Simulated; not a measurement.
# PrBaSc2O5, RPBE: a self-consistent calculation at fixed positions

Program: an electronic-structure code (development build), plane waves with its own PAW datasets. The cell is a known structure type with other elements put in, then strained and with its atoms displaced. It was generated, and needn't be a real material.

## Input

Lengths are in Å, energies in eV and positions fractional. Keys for the starting density, mixing and convergence are left out.

```yaml
crystal:
  lattice:
    - [4.229811, -0.006993, -0.009174]
    - [-0.006967, 4.231095, 0.0073]
    - [-0.017659, 0.014104, 8.141434]
  atoms:
    - { symbol: Pr, position: [0.006114, 0.978711, 0.503319] }
    - { symbol: Ba, position: [0.991503, 0.992009, 0.015024] }
    - { symbol: Sc, position: [0.480518, 0.520166, 0.252777] }
    - { symbol: Sc, position: [0.502393, 0.525325, 0.742683] }
    - { symbol: O, position: [0.515126, 0.507471, 0.99485] }
    - { symbol: O, position: [0.497553, 0.962497, 0.309584] }
    - { symbol: O, position: [0.479905, 0.015534, 0.688133] }
    - { symbol: O, position: [0.022416, 0.518512, 0.315649] }
    - { symbol: O, position: [0.008209, 0.512612, 0.671011] }
kpoints:
  mp_grid: { grid: [4, 4, 3], shift: [0.5, 0.5, 0.0] }
magnetization:
  spin_polarized: false
scf:
  occupations: { method: fermi_dirac }
  lower_state_search: "off"
hamiltonian:
  pseudopotentials: { kind: paw }
  xc: rpbe
basis:
  ecutwfc: 420
```

## Result

- Free energy: -20044.3071 eV per cell, -2227.1452 eV per atom (its zero depends on the PAW datasets)
- Energy extrapolated to zero smearing: -20044.0370 eV per cell
- Valence electrons: 75
- k-points at the start of the run: 24
- Spin: not polarised

Electrons near each atom are the smooth valence density's integral over a sphere (radii in Å: Pr 1.40, Ba 1.40, Sc 1.40, O 0.95). The spheres may overlap, only waves up to 11 Å⁻¹ are summed, and the values aren't ionic charges.

| Atom | Electrons |
|---|---|
| Pr 1 | 10.40 |
| Ba 2 | 7.35 |
| Sc 3 | 10.08 |
| Sc 4 | 9.84 |
| O 5 | 5.67 |
| O 6 | 5.67 |
| O 7 | 5.65 |
| O 8 | 5.66 |
| O 9 | 5.65 |

Long-wave Fourier components of the smooth valence density, as its integral over the cell times exp(-iG·r), in electrons:

| h k l | d, Å | Re | Im |
|---|---|---|---|
| 0 0 1 | 8.141 | -7.39 | -0.62 |
| 0 1 0 | 4.231 | -7.63 | 5.69 |
| 1 0 0 | 4.230 | -7.55 | -2.14 |
| 0 0 2 | 4.071 | -11.2 | -2.09 |
| 1 0 -1 | 3.760 | -6.98 | 2.32 |
| 0 1 1 | 3.760 | -4.89 | -1.40 |
| 0 1 -1 | 3.749 | -7.98 | -1.11 |
| 1 0 1 | 3.747 | -8.78 | 1.14 |
| 1 -1 0 | 2.996 | 7.90 | 1.28 |
| 1 1 0 | 2.986 | 8.13 | -0.40 |
| 1 0 -2 | 2.939 | 17.6 | 3.32 |
| 0 1 2 | 2.938 | 14.6 | -2.17 |
| 0 1 -2 | 2.928 | 16.5 | -1.22 |
| 1 0 2 | 2.927 | 17.5 | 0.89 |

This state isn't known to be the ground state.
